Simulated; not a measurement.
# Hg2I4, r2SCAN: a self-consistent calculation at fixed positions

Program: an electronic-structure code (development build), plane waves with its own PAW datasets. The cell is a known structure type with other elements put in, at an estimated volume. It was generated, and needn't be a real material.

## Input

Lengths are in Å, energies in eV and positions fractional. Keys for the starting density, mixing and convergence are left out.

```yaml
crystal:
  lattice:
    - [2.536007, 3.727295, 0.0]
    - [2.536007, -3.727295, 0.0]
    - [0.0, 0.0, -13.672957]
  atoms:
    - { symbol: Hg, position: [0.1687, 0.8313, 0.5041] }
    - { symbol: Hg, position: [0.8313, 0.1687, 0.0041] }
    - { symbol: I, position: [0.9006, 0.0994, 0.6346] }
    - { symbol: I, position: [0.0994, 0.9006, 0.1346] }
    - { symbol: I, position: [0.5637, 0.4363, 0.8733] }
    - { symbol: I, position: [0.4363, 0.5637, 0.3733] }
kpoints:
  mp_grid: { grid: [4, 4, 2], shift: [0.0, 0.0, 0.5] }
magnetization:
  spin_polarized: false
scf:
  occupations: { method: fermi_dirac }
  lower_state_search: "off"
hamiltonian:
  pseudopotentials: { kind: paw }
  xc: r2scan
basis:
  ecutwfc: 500
```

## Result

- Free energy: -57769.8795 eV per cell, -9628.3132 eV per atom (its zero depends on the PAW datasets)
- Energy extrapolated to zero smearing: -57769.8795 eV per cell
- Valence electrons: 108
- k-points at the start of the run: 7
- Spin: not polarised

Electrons near each atom are the smooth valence density's integral over a sphere (radii in Å: Hg 1.40, I 1.40). The spheres may overlap, only waves up to 11 Å⁻¹ are summed, and the values aren't ionic charges.

| Atom | Electrons |
|---|---|
| Hg 1 | 18.49 |
| Hg 2 | 18.49 |
| I 3 | 15.06 |
| I 4 | 15.06 |
| I 5 | 15.06 |
| I 6 | 15.06 |

Long-wave Fourier components of the smooth valence density, as its integral over the cell times exp(-iG·r), in electrons:

| h k l | d, Å | Re | Im |
|---|---|---|---|
| 0 0 2 | 6.837 | 31.6 | -1.64 |
| 0 1 0 | 4.193 | 12.3 | 0.00 |
| 1 0 0 | 4.193 | 12.3 | 0.00 |
| 0 1 1 | 4.009 | 17.1 | -23.4 |
| 0 1 -1 | 4.009 | -17.1 | -23.4 |
| 1 0 1 | 4.009 | -17.1 | 23.4 |
| 1 0 -1 | 4.009 | 17.1 | 23.4 |
| 1 -1 0 | 3.727 | 9.04 | 0.00 |
| 1 -1 1 | 3.596 | -3.84 | -2.18 |
| 1 -1 -1 | 3.596 | 3.84 | -2.18 |
| 0 1 2 | 3.575 | 11.9 | -40.5 |
| 0 1 -2 | 3.575 | 11.9 | 40.5 |
| 1 0 2 | 3.575 | 11.9 | -40.5 |
| 1 0 -2 | 3.575 | 11.9 | 40.5 |

This state isn't known to be the ground state.
